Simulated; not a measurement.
# Er2Cs2Se6Zn2, PBE: a self-consistent calculation at fixed positions

Program: an electronic-structure code (development build), plane waves with its own PAW datasets. The cell is strained, with displaced atoms. It was generated, and needn't be a real material.

## Input

Lengths are in Å, energies in eV and positions fractional. Keys for the starting density, mixing and convergence are left out.

```yaml
crystal:
  lattice:
    - [4.156747, 0.015892, 0.022187]
    - [2.047845, -8.077432, 0.033509]
    - [-0.058518, 0.030775, -11.17947]
  atoms:
    - { symbol: Er, position: [0.043252, 0.006256, 0.996895] }
    - { symbol: Er, position: [0.963993, 0.022318, 0.517836] }
    - { symbol: Cs, position: [0.755029, 0.530943, 0.75087] }
    - { symbol: Cs, position: [0.208938, 0.493054, 0.281164] }
    - { symbol: Se, position: [0.381128, 0.247198, 0.967293] }
    - { symbol: Se, position: [0.596629, 0.766294, 0.445957] }
    - { symbol: Se, position: [0.575477, 0.753476, 0.056475] }
    - { symbol: Se, position: [0.434421, 0.263563, 0.555342] }
    - { symbol: Se, position: [0.958105, 0.904748, 0.736509] }
    - { symbol: Se, position: [0.023395, 0.119965, 0.273268] }
    - { symbol: Zn, position: [0.445748, 0.081567, 0.757523] }
    - { symbol: Zn, position: [0.46932, 0.952488, 0.249121] }
kpoints:
  mp_grid: { grid: [5, 3, 2], shift: [0.5, 0.5, 0.5] }
magnetization:
  spin_polarized: false
scf:
  occupations: { method: fermi_dirac }
  lower_state_search: "off"
hamiltonian:
  pseudopotentials: { kind: paw }
  xc: pbe
basis:
  ecutwfc: 420
```

## Result

- Free energy: -74979.3825 eV per cell, -6248.2819 eV per atom (its zero depends on the PAW datasets)
- Energy extrapolated to zero smearing: -74978.7608 eV per cell
- Valence electrons: 182
- k-points at the start of the run: 15
- Spin: not polarised

Electrons near each atom are the smooth valence density's integral over a sphere (radii in Å: Er 1.40, Cs 1.40, Se 1.40, Zn 1.40). The spheres may overlap, only waves up to 11 Å⁻¹ are summed, and the values aren't ionic charges.

| Atom | Electrons |
|---|---|
| Er 1 | 19.91 |
| Er 2 | 20.00 |
| Cs 3 | 6.68 |
| Cs 4 | 6.69 |
| Se 5 | 14.98 |
| Se 6 | 14.96 |
| Se 7 | 14.97 |
| Se 8 | 15.03 |
| Se 9 | 15.17 |
| Se 10 | 15.29 |
| Zn 11 | 11.19 |
| Zn 12 | 11.50 |

Long-wave Fourier components of the smooth valence density, as its integral over the cell times exp(-iG·r), in electrons:

| h k l | d, Å | Re | Im |
|---|---|---|---|
| 0 0 1 | 11.179 | -3.87 | 0.87 |
| 0 1 0 | 8.085 | 70.6 | -6.58 |
| 0 1 -1 | 6.569 | -7.29 | -0.21 |
| 0 1 1 | 6.534 | 6.92 | 4.04 |
| 0 0 2 | 5.589 | 22.6 | -2.21 |
| 0 1 -2 | 4.610 | 6.23 | -0.47 |
| 0 1 2 | 4.586 | 8.39 | -4.78 |
| 0 2 0 | 4.043 | 9.77 | -6.21 |
| 1 0 0 | 4.033 | -2.27 | -4.88 |
| 1 1 0 | 4.018 | 1.47 | -6.64 |
| 0 2 -1 | 3.808 | 6.51 | -5.06 |
| 1 0 -1 | 3.804 | 2.37 | -15.2 |
| 1 1 -1 | 3.795 | 24.4 | -13.9 |
| 0 2 1 | 3.795 | -8.85 | 3.75 |

This state isn't known to be the ground state.
